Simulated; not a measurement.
# Pt2H8K4, a composed functional: a self-consistent calculation at fixed positions

Program: an electronic-structure code (development build), plane waves with its own PAW datasets. The cell is strained, with displaced atoms. It was generated, and needn't be a real material.

## Input

Lengths are in Å, energies in eV and positions fractional. Keys for the starting density, mixing and convergence are left out.

```yaml
crystal:
  lattice:
    - [5.494239, 0.030843, 0.079584]
    - [0.030843, 5.488123, 0.011341]
    - [0.11527, 0.016427, 7.975526]
  atoms:
    - { symbol: Pt, position: [0.001589, 0.00189, 0.992013] }
    - { symbol: Pt, position: [0.492899, 0.49852, 0.49923] }
    - { symbol: H, position: [0.201543, 0.194219, 0.999213] }
    - { symbol: H, position: [0.308798, 0.703506, 0.499534] }
    - { symbol: H, position: [0.792417, 0.792396, 0.996407] }
    - { symbol: H, position: [0.699532, 0.306777, 0.501478] }
    - { symbol: H, position: [0.003456, 0.994994, 0.188738] }
    - { symbol: H, position: [0.497542, 0.501251, 0.700643] }
    - { symbol: H, position: [0.497162, 0.496657, 0.307978] }
    - { symbol: H, position: [0.006252, 0.999547, 0.796462] }
    - { symbol: K, position: [0.001172, 0.498897, 0.246139] }
    - { symbol: K, position: [0.006047, 0.493247, 0.74873] }
    - { symbol: K, position: [0.499654, 0.999551, 0.249444] }
    - { symbol: K, position: [0.500343, 0.003303, 0.74815] }
kpoints:
  mp_grid: { grid: [4, 4, 3], shift: [0.5, 0.5, 0.0] }
magnetization:
  spin_polarized: false
scf:
  occupations: { method: fermi_dirac, width: 0.0693 }
  lower_state_search: "off"
hamiltonian:
  pseudopotentials: { kind: paw }
  xc:
    exchange: { pbe: { weight: 1.0, kappa: 0.829, mu: 0.2762 } }
    correlation: lda
basis:
  ecutwfc: 420
```

## Result

- Free energy: -31833.2995 eV per cell, -2273.8071 eV per atom (its zero depends on the PAW datasets)
- Energy extrapolated to zero smearing: -31833.2995 eV per cell
- Valence electrons: 80
- k-points at the start of the run: 24
- Spin: not polarised

Electrons near each atom are the smooth valence density's integral over a sphere (radii in Å: Pt 1.40, H 0.66, K 1.40). The spheres may overlap, only waves up to 11 Å⁻¹ are summed, and the values aren't ionic charges.

| Atom | Electrons |
|---|---|
| Pt 1 | 17.61 |
| Pt 2 | 17.72 |
| H 3 | 0.82 |
| H 4 | 0.84 |
| H 5 | 0.76 |
| H 6 | 0.82 |
| H 7 | 0.80 |
| H 8 | 0.77 |
| H 9 | 0.83 |
| H 10 | 0.80 |
| K 11 | 7.85 |
| K 12 | 7.86 |
| K 13 | 7.85 |
| K 14 | 7.86 |

Long-wave Fourier components of the smooth valence density, as its integral over the cell times exp(-iG·r), in electrons:

| h k l | d, Å | Re | Im |
|---|---|---|---|
| 0 0 1 | 7.973 | 0.04 | 0.87 |
| 1 0 0 | 5.492 | -0.10 | -1.22 |
| 0 1 0 | 5.488 | -0.02 | -0.74 |
| 1 0 1 | 4.585 | 31.5 | 1.31 |
| 0 1 1 | 4.529 | 31.3 | 0.81 |
| 0 1 -1 | 4.512 | 30.4 | -0.80 |
| 1 0 -1 | 4.463 | 30.8 | -0.30 |
| 0 0 2 | 3.986 | 2.55 | 0.90 |
| 1 1 0 | 3.904 | 5.68 | 0.34 |
| 1 -1 0 | 3.861 | 5.71 | 0.86 |
| 1 1 1 | 3.539 | -3.22 | -0.40 |
| 1 -1 1 | 3.499 | 2.69 | 0.17 |
| 1 1 -1 | 3.474 | -3.08 | -1.55 |
| 1 -1 -1 | 3.451 | 3.25 | -1.10 |

This state isn't known to be the ground state.
